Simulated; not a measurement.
# EuS2Rb, a composed functional: a self-consistent calculation at fixed positions

Program: an electronic-structure code (development build), plane waves with its own PAW datasets. The cell is strained, with displaced atoms. It was generated, and needn't be a real material.

## Input

Lengths are in Å, energies in eV and positions fractional. Keys for the starting density, mixing and convergence are left out.

```yaml
crystal:
  lattice:
    - [2.079247, 3.623757, 0.02072]
    - [-2.029543, 3.59506, 0.062848]
    - [-2.124016, 1.278007, 7.705214]
  atoms:
    - { symbol: Eu, position: [0.51307, 0.014706, 0.493572] }
    - { symbol: S, position: [0.212499, 0.558665, 0.683911] }
    - { symbol: S, position: [0.770137, 0.458078, 0.31099] }
    - { symbol: Rb, position: [0.003995, 0.978302, 0.002787] }
kpoints:
  mp_grid: { grid: [5, 5, 3], shift: [0.0, 0.0, 0.0] }
magnetization:
  spin_polarized: false
scf:
  occupations: { method: fermi_dirac, width: 0.0255 }
  lower_state_search: "off"
hamiltonian:
  pseudopotentials: { kind: paw }
  xc:
    exchange: { pbe: { weight: 1.0, kappa: 0.865, mu: 0.2365 } }
    correlation: pbe
basis:
  ecutwfc: 420
```

## Result

- Free energy: -13877.4067 eV per cell, -3469.3517 eV per atom (its zero depends on the PAW datasets)
- Energy extrapolated to zero smearing: -13877.3857 eV per cell
- Valence electrons: 38
- k-points at the start of the run: 38
- Spin: not polarised

Electrons near each atom are the smooth valence density's integral over a sphere (radii in Å: Eu 1.40, S 1.32, Rb 1.40). The spheres may overlap, only waves up to 11 Å⁻¹ are summed, and the values aren't ionic charges.

| Atom | Electrons |
|---|---|
| Eu 1 | 14.73 |
| S 2 | 5.35 |
| S 3 | 5.38 |
| Rb 4 | 7.47 |

Long-wave Fourier components of the smooth valence density, as its integral over the cell times exp(-iG·r), in electrons:

| h k l | d, Å | Re | Im |
|---|---|---|---|
| 0 0 1 | 7.667 | -11.7 | -0.81 |
| 0 0 2 | 3.834 | 11.6 | 0.58 |
| 1 1 0 | 3.552 | -4.80 | 2.47 |
| 1 0 0 | 3.546 | -4.58 | 0.85 |
| 0 1 1 | 3.522 | -5.30 | 1.15 |
| 1 1 1 | 3.466 | 9.09 | -1.11 |
| 1 0 -1 | 3.435 | 9.03 | -1.61 |
| 0 1 0 | 3.363 | 9.12 | 0.00 |
| 0 1 2 | 3.060 | 19.0 | 0.22 |
| 1 0 1 | 3.038 | 18.6 | -0.25 |
| 1 1 -1 | 3.025 | 18.4 | -1.58 |
| 1 1 2 | 2.872 | -2.22 | 1.29 |
| 1 0 -2 | 2.840 | -2.34 | 1.59 |
| 0 1 -1 | 2.771 | -2.14 | 1.55 |

A later search on this cell and these settings reached a state 3.0 meV per atom lower, so the state above isn't the ground state.
